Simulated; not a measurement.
# Y2N2O6, HSE06: a self-consistent calculation at fixed positions

Program: an electronic-structure code (development build), plane waves with its own PAW datasets. The cell is a known structure type with other elements put in, then strained and with its atoms displaced. It was generated, and needn't be a real material.

## Input

Lengths are in Å, energies in eV and positions fractional. Keys for the starting density, mixing and convergence are left out.

```yaml
crystal:
  lattice:
    - [2.19689, -4.750653, -0.02223]
    - [0.001355, 2.827523, -4.356606]
    - [6.722225, 0.042549, 0.025845]
  atoms:
    - { symbol: "Y", position: [0.982655, 0.994544, 0.005968] }
    - { symbol: "Y", position: [0.005825, 0.462856, 0.498434] }
    - { symbol: "N", position: [0.469848, 0.737684, 0.759461] }
    - { symbol: "N", position: [0.504277, 0.2308, 0.265066] }
    - { symbol: O, position: [0.013351, 0.755727, 0.750642] }
    - { symbol: O, position: [0.502239, 0.259586, 0.766537] }
    - { symbol: O, position: [0.014061, 0.257313, 0.762196] }
    - { symbol: O, position: [0.00806, 0.247865, 0.243324] }
    - { symbol: O, position: [0.45006, 0.729138, 0.253764] }
    - { symbol: O, position: [0.98797, 0.745506, 0.242527] }
kpoints:
  mp_grid: { grid: [3, 3, 2], shift: [0, 0, 0] }
magnetization:
  spin_polarized: false
scf:
  occupations: { method: fermi_dirac }
hamiltonian:
  pseudopotentials: { kind: paw }
  xc: hse06
total_charge: 1
basis:
  ecutwfc: 420
```

## Result

The hybrid ran on the mesh above. Its free energy and density were then corrected to a 5×4×3 mesh, by adding the change that a PBE run showed between the two meshes.

- Free energy: -11850.9625 eV per cell, -1185.0963 eV per atom (its zero depends on the PAW datasets)
- Valence electrons: 67
- k-points at the start of the run: 10
- Spin: not polarised

Electrons near each atom are the smooth valence density's integral over a sphere (radii in Å: Y 1.40, N 1.02, O 0.95). The spheres may overlap, only waves up to 11 Å⁻¹ are summed, and the values aren't ionic charges.

| Atom | Electrons |
|---|---|
| Y 1 | 9.52 |
| Y 2 | 9.54 |
| N 3 | 3.87 |
| N 4 | 3.87 |
| O 5 | 5.36 |
| O 6 | 5.39 |
| O 7 | 5.47 |
| O 8 | 5.48 |
| O 9 | 5.51 |
| O 10 | 5.36 |

Long-wave Fourier components of the smooth valence density, as its integral over the cell times exp(-iG·r), in electrons:

| h k l | d, Å | Re | Im |
|---|---|---|---|
| 0 0 1 | 5.915 | 1.26 | -0.44 |
| 1 0 1 | 4.444 | 0.80 | 0.52 |
| 0 1 0 | 4.375 | -0.77 | -1.49 |
| 1 -1 0 | 4.346 | -0.94 | 2.50 |
| 0 1 1 | 4.049 | 16.3 | 0.84 |
| 1 -1 1 | 4.039 | 16.4 | -0.55 |
| 1 0 0 | 4.013 | 16.7 | -2.37 |
| 1 0 2 | 3.222 | 8.58 | 0.45 |
| 0 1 -1 | 3.152 | 8.23 | 1.49 |
| 1 -1 -1 | 3.135 | 8.24 | -1.30 |
| 0 0 2 | 2.957 | -20.8 | 1.57 |
| 1 -1 2 | 2.808 | 1.18 | 0.95 |
| 0 1 2 | 2.807 | 2.41 | -1.61 |
| 1 0 -1 | 2.766 | 0.37 | 1.01 |

This state isn't known to be the ground state.
